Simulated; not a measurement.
# Eu2Al2F10, r2SCAN: a self-consistent calculation at fixed positions

Program: an electronic-structure code (development build), plane waves with its own PAW datasets. The cell is a known structure type with other elements put in, then strained and with its atoms displaced. It was generated, and needn't be a real material.

## Input

Lengths are in Å, energies in eV and positions fractional. Keys for the starting density, mixing and convergence are left out.

```yaml
crystal:
  lattice:
    - [4.55038, 3.168615, -0.045739]
    - [4.599303, -3.236087, -0.029477]
    - [3.324222, -0.006949, -7.085605]
  atoms:
    - { symbol: Eu, position: [0.554419, 0.437521, 0.752008] }
    - { symbol: Eu, position: [0.449658, 0.535274, 0.253179] }
    - { symbol: Al, position: [0.994935, 0.011199, 0.998321] }
    - { symbol: Al, position: [0.975045, 0.998749, 0.503299] }
    - { symbol: F, position: [0.940231, 0.047492, 0.759521] }
    - { symbol: F, position: [0.071114, 0.925509, 0.248397] }
    - { symbol: F, position: [0.718709, 0.302297, 0.032933] }
    - { symbol: F, position: [0.698925, 0.277638, 0.480742] }
    - { symbol: F, position: [0.272402, 0.699765, 0.978329] }
    - { symbol: F, position: [0.28518, 0.728639, 0.52898] }
    - { symbol: F, position: [0.776463, 0.792841, 0.112241] }
    - { symbol: F, position: [0.197369, 0.246685, 0.386824] }
    - { symbol: F, position: [0.237872, 0.191778, 0.884869] }
    - { symbol: F, position: [0.786938, 0.771817, 0.616197] }
kpoints:
  mp_grid: { grid: [4, 4, 3], shift: [0.0, 0.0, 0.0] }
magnetization:
  spin_polarized: false
scf:
  occupations: { method: gaussian, width: 0.0553 }
  lower_state_search: standard
hamiltonian:
  pseudopotentials: { kind: paw }
  xc: r2scan
basis:
  ecutwfc: 500
```

## Result

- Free energy: -26748.0560 eV per cell, -1910.5754 eV per atom (its zero depends on the PAW datasets)
- Energy extrapolated to zero smearing: -26748.0283 eV per cell
- Valence electrons: 110
- k-points at the start of the run: 26
- Spin: not polarised

Electrons near each atom are the smooth valence density's integral over a sphere (radii in Å: Eu 1.40, Al 1.40, F 0.96). The spheres may overlap, only waves up to 11 Å⁻¹ are summed, and the values aren't ionic charges.

| Atom | Electrons |
|---|---|
| Eu 1 | 14.85 |
| Eu 2 | 14.86 |
| Al 3 | 3.86 |
| Al 4 | 3.72 |
| F 5 | 6.79 |
| F 6 | 6.78 |
| F 7 | 6.81 |
| F 8 | 6.82 |
| F 9 | 6.79 |
| F 10 | 6.78 |
| F 11 | 6.79 |
| F 12 | 6.77 |
| F 13 | 6.81 |
| F 14 | 6.81 |

Long-wave Fourier components of the smooth valence density, as the integral over the cell of the density times exp(-iG·r), in electrons:

| h k l | d, Å | Re | Im |
|---|---|---|---|
| 0 0 1 | 7.058 | 0.40 | 0.17 |
| 0 1 0 | 5.098 | -11.7 | -0.95 |
| 1 0 0 | 5.021 | -11.1 | -0.04 |
| 0 1 1 | 4.771 | 8.95 | 2.35 |
| 1 0 1 | 4.731 | -8.97 | -0.23 |
| 1 1 1 | 4.511 | 1.21 | -0.43 |
| 1 1 0 | 4.125 | 40.0 | 3.22 |
| 0 1 -1 | 3.697 | -6.53 | -1.75 |
| 1 0 -1 | 3.656 | 8.46 | 0.42 |
| 1 1 2 | 3.542 | -5.20 | -1.64 |
| 0 0 2 | 3.529 | -6.95 | -0.19 |
| 0 1 2 | 3.342 | 28.5 | 0.99 |
| 1 0 2 | 3.337 | 29.3 | 0.08 |
| 1 -1 0 | 3.202 | 27.2 | -3.39 |

This state isn't known to be the ground state. Spin polarisation was switched off, and a magnetic state may lie much lower.
